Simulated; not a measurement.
# Pb2CoTeO6, a composed functional: a self-consistent calculation at fixed positions

Program: an electronic-structure code (development build), plane waves with its own PAW datasets. The cell is strained, with displaced atoms. It was generated, and needn't be a real material.

## Input

Lengths are in Å, energies in eV and positions fractional. Keys for the starting density, mixing and convergence are left out.

```yaml
crystal:
  lattice:
    - [-2.977982, 2.867137, 4.177187]
    - [2.636059, -2.858241, 3.929047]
    - [2.995429, 2.875689, -4.170896]
  atoms:
    - { symbol: Pb, position: [0.23749, 0.739972, 0.469166] }
    - { symbol: Pb, position: [0.747444, 0.257958, 0.488235] }
    - { symbol: Co, position: [0.987768, 0.995975, 0.002048] }
    - { symbol: Te, position: [0.507651, 0.494209, 0.018862] }
    - { symbol: O, position: [0.267007, 0.249799, 0.518731] }
    - { symbol: O, position: [0.253489, 0.738985, 0.000942] }
    - { symbol: O, position: [0.723548, 0.723901, 0.451934] }
    - { symbol: O, position: [0.727964, 0.252999, 0.988788] }
    - { symbol: O, position: [0.268905, 0.248847, 0.994436] }
    - { symbol: O, position: [0.740322, 0.732531, 0.993562] }
kpoints:
  mp_grid: { grid: [2, 2, 3], shift: [0, 0, 0] }
magnetization:
  spin_polarized: false
scf:
  occupations: { method: gaussian, width: 0.0476 }
hamiltonian:
  pseudopotentials: { kind: paw }
  xc: { exchange: pbe, correlation: pbe, exx: { coeff: 0.102 } }
basis:
  ecutwfc: 420
```

## Result

The hybrid ran on the mesh above. Its free energy and density were then corrected to a 4×4×5 mesh, by adding the change that a PBE run showed between the two meshes.

- Free energy: -39316.7049 eV per cell, -3931.6705 eV per atom (its zero depends on the PAW datasets)
- Valence electrons: 97
- k-points at the start of the run: 8
- Spin: not polarised

Electrons near each atom are the smooth valence density's integral over a sphere (radii in Å: Pb 1.40, Co 1.39, Te 1.40, O 0.95). The spheres may overlap, only waves up to 11 Å⁻¹ are summed, and the values aren't ionic charges.

| Atom | Electrons |
|---|---|
| Pb 1 | 11.74 |
| Pb 2 | 11.73 |
| Co 3 | 16.43 |
| Te 4 | 15.66 |
| O 5 | 5.66 |
| O 6 | 5.68 |
| O 7 | 5.87 |
| O 8 | 5.78 |
| O 9 | 5.76 |
| O 10 | 5.68 |

Long-wave Fourier components of the smooth valence density, as its integral over the cell times exp(-iG·r), in electrons:

| h k l | d, Å | Re | Im |
|---|---|---|---|
| 1 0 -1 | 4.808 | 0.83 | 0.54 |
| 1 0 0 | 4.687 | -0.17 | 1.61 |
| 0 1 -1 | 4.676 | -0.20 | -1.22 |
| 0 1 0 | 4.439 | -0.37 | -0.19 |
| 1 1 -1 | 4.042 | 16.7 | 5.14 |
| 0 0 1 | 4.028 | 17.1 | -4.22 |
| 1 -1 0 | 4.003 | 16.6 | -2.77 |
| 1 1 -2 | 2.941 | 26.5 | 1.76 |
| 2 0 -1 | 2.937 | 27.0 | 1.50 |
| 1 -1 1 | 2.871 | 26.4 | -0.21 |
| 1 -1 -1 | 2.808 | 25.9 | -0.05 |
| 1 1 0 | 2.772 | 25.8 | 1.39 |
| 0 2 -1 | 2.759 | 25.3 | 0.57 |
| 2 1 -2 | 2.514 | 4.35 | 0.78 |

This state isn't known to be the ground state.
